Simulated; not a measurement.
# Ge4S4, a composed functional: a self-consistent calculation at fixed positions

Program: an electronic-structure code (development build), plane waves with its own PAW datasets. The cell is disordered. It was generated, and needn't be a real material.

## Input

Lengths are in Å, energies in eV and positions fractional. Keys for the starting density, mixing and convergence are left out.

```yaml
crystal:
  lattice:
    - [5.738845, 0.061078, 0.434219]
    - [0.599937, 5.015468, -0.330164]
    - [0.510248, -0.341461, 6.013606]
  atoms:
    - { symbol: Ge, position: [0.772598, 0.728804, 0.521463] }
    - { symbol: Ge, position: [0.050526, 0.359524, 0.117666] }
    - { symbol: Ge, position: [0.323127, 0.162264, 0.666967] }
    - { symbol: Ge, position: [0.540763, 0.356148, 0.256896] }
    - { symbol: S, position: [0.990113, 0.831399, 0.914254] }
    - { symbol: S, position: [0.450628, 0.626221, 0.890249] }
    - { symbol: S, position: [0.824414, 0.246433, 0.710757] }
    - { symbol: S, position: [0.206366, 0.845682, 0.300159] }
kpoints:
  mp_grid: { grid: [3, 4, 3], shift: [0.0, 0.0, 0.0] }
magnetization:
  spin_polarized: false
scf:
  occupations: { method: gaussian, width: 0.0717 }
  lower_state_search: "off"
hamiltonian:
  pseudopotentials: { kind: paw }
  xc: { exchange: r2scan, correlation: pbe }
basis:
  ecutwfc: 500
```

## Result

- Free energy: -20827.0871 eV per cell, -2603.3859 eV per atom (its zero depends on the PAW datasets)
- Energy extrapolated to zero smearing: -20827.0829 eV per cell
- Valence electrons: 80
- k-points at the start of the run: 19
- Spin: not polarised

Electrons near each atom are the smooth valence density's integral over a sphere (radii in Å: Ge 1.40, S 1.32). The spheres may overlap, only waves up to 11 Å⁻¹ are summed, and the values aren't ionic charges.

| Atom | Electrons |
|---|---|
| Ge 1 | 12.45 |
| Ge 2 | 12.45 |
| Ge 3 | 12.42 |
| Ge 4 | 12.40 |
| S 5 | 5.10 |
| S 6 | 5.08 |
| S 7 | 5.13 |
| S 8 | 5.13 |

Long-wave Fourier components of the smooth valence density, as its integral over the cell times exp(-iG·r), in electrons:

| h k l | d, Å | Re | Im |
|---|---|---|---|
| 0 0 1 | 5.915 | -4.59 | -2.65 |
| 1 0 0 | 5.623 | -0.23 | -1.06 |
| 0 1 0 | 4.978 | -8.52 | -10.5 |
| 1 0 1 | 4.486 | 10.3 | -9.33 |
| 0 1 -1 | 4.086 | -3.01 | -20.9 |
| 1 1 0 | 4.027 | -10.5 | -1.40 |
| 1 0 -1 | 3.761 | 6.94 | -8.47 |
| 0 1 1 | 3.581 | -11.4 | 5.93 |
| 1 -1 0 | 3.487 | 14.1 | -12.2 |
| 1 1 1 | 3.356 | 12.9 | -12.1 |
| 1 -1 1 | 3.310 | -10.5 | 19.9 |
| 1 1 -1 | 3.302 | 6.86 | 8.01 |
| 0 0 2 | 2.958 | -6.71 | -14.3 |
| 1 0 2 | 2.829 | 7.37 | 3.80 |

This state isn't known to be the ground state.
